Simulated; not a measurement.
# F6CrZr, LDA with spin-orbit coupling: a self-consistent calculation at fixed positions

Program: an electronic-structure code (development build), plane waves with its own PAW datasets. The cell is a known structure type with other elements put in, at an estimated volume. It was generated, and needn't be a real material.

## Input

Lengths are in Å, energies in eV and positions fractional. Keys for the starting density, mixing and convergence are left out.

```yaml
crystal:
  lattice:
    - [4.93084669, 0.0, 0.0]
    - [-2.46542335, 4.27024004, 0.0]
    - [0.0, -2.84682305, 4.57218668]
  atoms:
    - { symbol: F, position: [0.2385, 0.857, 0.7855] }
    - { symbol: F, position: [0.9285, 0.167, 0.7855] }
    - { symbol: F, position: [0.6185, 0.547, 0.7855] }
    - { symbol: F, position: [0.7615, 0.143, 0.2145] }
    - { symbol: F, position: [0.0715, 0.833, 0.2145] }
    - { symbol: F, position: [0.3815, 0.453, 0.2145] }
    - { symbol: Cr, position: [0.0, 0.0, 0.0], spin: 3, spin_axis: [0.0, -0.52856, 0.8489] }
    - { symbol: Zr, position: [0.5, 0.0, 0.5] }
kpoints:
  mp_grid: { grid: [5, 5, 4], shift: [0.0, 0.5, 0.5] }
magnetization:
  noncollinear: true
  spin_orbit: true
scf:
  occupations: { method: fermi_dirac }
hamiltonian:
  pseudopotentials: { kind: paw_fr }
  xc: lda
basis:
  ecutwfc: 420
```

## Result

- Free energy: -12170.2931 eV per cell, -1521.2866 eV per atom (its zero depends on the PAW datasets)
- Energy extrapolated to zero smearing: -12170.2285 eV per cell
- Valence electrons: 68
- k-points at the start of the run: 50
- Spin: spinor wavefunctions
- Total spin moment of the cell: about (0.0, 0.0, 3.8) μB

Electrons near each atom are the smooth valence density's integral over a sphere (radii in Å: F 0.96, Cr 1.40, Zr 1.40). The spheres may overlap, only waves up to 11 Å⁻¹ are summed, and the values aren't ionic charges. The spin moments are the program's own, under a smooth weight round each atom that overlaps its neighbours', so an atom can show some of a neighbour's spin and they needn't add up to the total.

| Atom | Electrons | Spin moment (x, y, z), μB |
|---|---|---|
| F 1 | 6.76 | 0.00, 0.00, 0.28 |
| F 2 | 6.76 | 0.00, 0.00, 0.28 |
| F 3 | 6.76 | 0.00, 0.00, 0.28 |
| F 4 | 6.76 | 0.00, 0.00, 0.28 |
| F 5 | 6.76 | 0.00, 0.00, 0.28 |
| F 6 | 6.76 | 0.00, 0.00, 0.28 |
| Cr 7 | 15.62 | -0.01, -0.01, 2.62 |
| Zr 8 | 10.06 | 0.00, 0.00, 0.45 |

Long-wave Fourier components of the smooth valence density, as its integral over the cell times exp(-iG·r), in electrons:

| h k l | d, Å | Re | Im |
|---|---|---|---|
| 0 0 1 | 4.572 | 11.5 | 0.00 |
| 1 -1 0 | 4.077 | 6.10 | 0.00 |
| 1 0 0 | 4.077 | 6.10 | 0.00 |
| 0 1 -1 | 4.077 | 6.10 | 0.00 |
| 0 1 0 | 3.625 | 19.2 | 0.00 |
| 1 -1 1 | 3.625 | 19.2 | 0.00 |
| 1 0 -1 | 3.625 | 19.2 | 0.00 |
| 1 -1 -1 | 2.674 | 13.1 | 0.00 |
| 1 0 1 | 2.674 | 13.1 | 0.00 |
| 0 1 -2 | 2.674 | 13.1 | 0.00 |
| 1 -2 1 | 2.465 | -1.39 | 0.00 |
| 1 1 -1 | 2.465 | -1.39 | 0.00 |
| 2 -1 0 | 2.465 | -1.39 | 0.00 |
| 0 1 1 | 2.308 | 1.95 | 0.00 |

This state isn't known to be the ground state.
